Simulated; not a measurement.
# KTbS2, r2SCANh: a self-consistent calculation at fixed positions

Program: an electronic-structure code (development build), plane waves with its own PAW datasets. The cell matches entry 2020011 of the Crystallography Open Database, at 0.984 times its volume per atom.

## Input

Lengths are in Å, energies in eV and positions fractional. Keys for the starting density, mixing and convergence are left out.

```yaml
crystal:
  lattice:
    - [2.01534515, 1.16356181, 7.25609797]
    - [-2.01534515, 1.16356181, 7.25609797]
    - [0.0, -2.32712362, 7.25609797]
  atoms:
    - { symbol: K, position: [0.0, 0.0, 0.0], spin: 0.0 }
    - { symbol: Tb, position: [0.5, 0.5, 0.5], spin: 6.0 }
    - { symbol: S, position: [0.23463, 0.23463, 0.23463], spin: 0.0 }
    - { symbol: S, position: [0.76537, 0.76537, 0.76537], spin: 0.0 }
kpoints:
  mp_grid: { grid: [3, 3, 3], shift: [0, 0, 0] }
magnetization:
  spin_polarized: true
scf:
  occupations: { method: cold, width: 0.0212 }
hamiltonian:
  pseudopotentials: { kind: paw }
  xc: r2scanh
basis:
  ecutwfc: 500
```

## Result

The hybrid ran on the mesh above. Its free energy and density were then corrected to a 5×5×5 mesh, by adding the change that an r2SCAN run showed between the two meshes.

- Free energy: -13318.5167 eV per cell, -3329.6292 eV per atom (its zero depends on the PAW datasets)
- Valence electrons: 40
- k-points at the start of the run: 6
- Spin: collinear
- Total spin moment of the cell: about 6.0 μB

Electrons near each atom are the smooth valence density's integral over a sphere (radii in Å: K 1.40, Tb 1.40, S 1.32). The spheres may overlap, only waves up to 11 Å⁻¹ are summed, and the values aren't ionic charges. The spin moments are the program's own, from other spheres that don't overlap.

| Atom | Electrons | Spin moment, μB |
|---|---|---|
| K 1 | 7.87 | 0.00 |
| Tb 2 | 16.63 | 5.98 |
| S 3 | 5.44 | -0.02 |
| S 4 | 5.44 | -0.02 |

Long-wave Fourier components of the smooth valence density, as its integral over the cell times exp(-iG·r), in electrons:

| h k l | d, Å | Re | Im |
|---|---|---|---|
| 1 1 1 | 7.256 | -12.1 | 0.00 |
| 2 2 2 | 3.628 | 12.9 | 0.00 |
| 1 0 0 | 3.447 | -6.27 | 0.00 |
| 0 0 1 | 3.447 | -6.27 | 0.00 |
| 0 1 0 | 3.447 | -6.27 | 0.00 |
| 1 0 1 | 3.324 | 11.6 | 0.00 |
| 0 1 1 | 3.324 | 11.6 | 0.00 |
| 1 1 0 | 3.324 | 11.6 | 0.00 |
| 1 1 2 | 2.938 | 21.1 | 0.00 |
| 2 1 1 | 2.938 | 21.1 | 0.00 |
| 1 2 1 | 2.938 | 21.1 | 0.00 |
| 2 1 2 | 2.723 | -3.94 | 0.00 |
| 1 2 2 | 2.723 | -3.94 | 0.00 |
| 2 2 1 | 2.723 | -3.94 | 0.00 |

This state isn't known to be the ground state. A hybrid can settle in a wrong state on a partly filled d or f shell, so these values are doubtful.
